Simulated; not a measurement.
# CH4, PBE: a self-consistent calculation at fixed positions

Program: an electronic-structure code (development build), plane waves with its own PAW datasets. The system is an isolated atom, molecule or cluster in a periodic box.

## Input

Lengths are in Å, energies in eV and positions fractional. Keys for the starting density, mixing and convergence are left out.

```yaml
crystal:
  lattice:
    - [10.93219, 0.0, 0.0]
    - [0.0, 10.85643, 0.0]
    - [0.0, 0.0, 10.7929]
  atoms:
    - { symbol: C, position: [0.502454687, 0.483128308, 0.47654826] }
    - { symbol: H, position: [0.522537611, 0.574654931, 0.427848744] }
    - { symbol: H, position: [0.577602581, 0.425345069, 0.443684311] }
    - { symbol: H, position: [0.504011649, 0.497077418, 0.572151256] }
    - { symbol: H, position: [0.422397419, 0.445803774, 0.440710292] }
kpoints:
  mp_grid: { grid: [1, 1, 1], shift: [0.0, 0.0, 0.0] }
magnetization:
  spin_polarized: false
scf:
  occupations: { method: fermi_dirac }
  lower_state_search: "off"
hamiltonian:
  pseudopotentials: { kind: paw }
  xc: pbe
basis:
  ecutwfc: 420
```

## Result

- Free energy: -315.5265 eV per cell, -63.1053 eV per atom (its zero depends on the PAW datasets)
- Energy extrapolated to zero smearing: -315.5265 eV per cell
- Valence electrons: 8
- k-points at the start of the run: 1
- Spin: not polarised

Electrons near each atom are the smooth valence density's integral over a sphere (radii in Å: C 1.06, H 0.66). The spheres may overlap, only waves up to 11 Å⁻¹ are summed, and the values aren't ionic charges.

| Atom | Electrons |
|---|---|
| C 1 | 4.65 |
| H 2 | 0.81 |
| H 3 | 0.87 |
| H 4 | 0.93 |
| H 5 | 0.94 |

Long-wave Fourier components of the smooth valence density, as its integral over the cell times exp(-iG·r), in electrons:

| h k l | d, Å | Re | Im |
|---|---|---|---|
| 1 0 0 | 10.932 | -7.48 | 0.22 |
| 0 1 0 | 10.856 | -7.42 | -0.74 |
| 0 0 1 | 10.793 | -7.36 | -1.24 |
| 1 1 0 | 7.703 | 6.96 | 0.47 |
| 1 -1 0 | 7.703 | 6.95 | -0.82 |
| 1 0 1 | 7.681 | 6.93 | 0.93 |
| 1 0 -1 | 7.681 | 6.84 | -1.32 |
| 0 1 1 | 7.654 | 6.72 | 1.81 |
| 0 1 -1 | 7.654 | 6.95 | -0.40 |
| 1 1 1 | 6.270 | -6.36 | -1.45 |
| 1 1 -1 | 6.270 | -6.47 | 0.54 |
| 1 -1 1 | 6.270 | -6.52 | -0.24 |
| 1 -1 -1 | 6.270 | -6.28 | 1.78 |
| 2 0 0 | 5.466 | 6.14 | -0.38 |

This state isn't known to be the ground state.
